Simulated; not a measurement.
# AuCrS2, PBE: a self-consistent calculation at fixed positions

Program: an electronic-structure code (development build), plane waves with its own PAW datasets. The cell is strained, with displaced atoms. It was generated, and needn't be a real material.

## Input

Lengths are in Å, energies in eV and positions fractional. Keys for the starting density, mixing and convergence are left out.

```yaml
crystal:
  lattice:
    - [1.649053, 2.875072, -0.119397]
    - [-1.72702, 2.920086, -0.09849]
    - [-1.743985, 0.729916, 7.041752]
  atoms:
    - { symbol: Au, position: [0.825848, 0.337069, 0.483527] }
    - { symbol: Cr, position: [0.316785, 0.352094, 0.002634] }
    - { symbol: S, position: [0.91516, 0.129874, 0.804949] }
    - { symbol: S, position: [0.738789, 0.528931, 0.17566] }
kpoints:
  mp_grid: { grid: [6, 6, 3], shift: [0.5, 0.0, 0.5] }
magnetization:
  spin_polarized: false
scf:
  occupations: { method: fermi_dirac }
  lower_state_search: "off"
hamiltonian:
  pseudopotentials: { kind: paw }
  xc: pbe
basis:
  ecutwfc: 420
```

## Result

- Free energy: -18332.1430 eV per cell, -4583.0357 eV per atom (its zero depends on the PAW datasets)
- Energy extrapolated to zero smearing: -18332.0603 eV per cell
- Valence electrons: 45
- k-points at the start of the run: 54
- Spin: not polarised

Electrons near each atom are the smooth valence density's integral over a sphere (radii in Å: Au 1.40, Cr 1.40, S 1.32). The spheres may overlap, only waves up to 11 Å⁻¹ are summed, and the values aren't ionic charges.

| Atom | Electrons |
|---|---|
| Au 1 | 18.02 |
| Cr 2 | 13.81 |
| S 3 | 5.55 |
| S 4 | 5.80 |

Long-wave Fourier components of the smooth valence density, as its integral over the cell times exp(-iG·r), in electrons:

| h k l | d, Å | Re | Im |
|---|---|---|---|
| 0 0 1 | 7.052 | -0.28 | -1.74 |
| 0 0 2 | 3.526 | 18.8 | 1.86 |
| 0 1 1 | 2.912 | 0.76 | 6.31 |
| 1 1 0 | 2.893 | 3.46 | -4.72 |
| 0 1 0 | 2.861 | -12.0 | -18.1 |
| 1 0 0 | 2.836 | 3.24 | 5.09 |
| 1 0 -1 | 2.814 | -9.90 | -18.0 |
| 1 1 1 | 2.737 | -11.4 | 17.2 |
| 1 1 -1 | 2.620 | -6.84 | 13.5 |
| 0 1 2 | 2.549 | -7.26 | -12.7 |
| 1 0 1 | 2.479 | -5.73 | -13.7 |
| 0 1 -1 | 2.450 | -0.74 | -1.82 |
| 1 0 -2 | 2.437 | 1.15 | -2.73 |
| 0 0 3 | 2.351 | -3.80 | -3.72 |

This state isn't known to be the ground state.
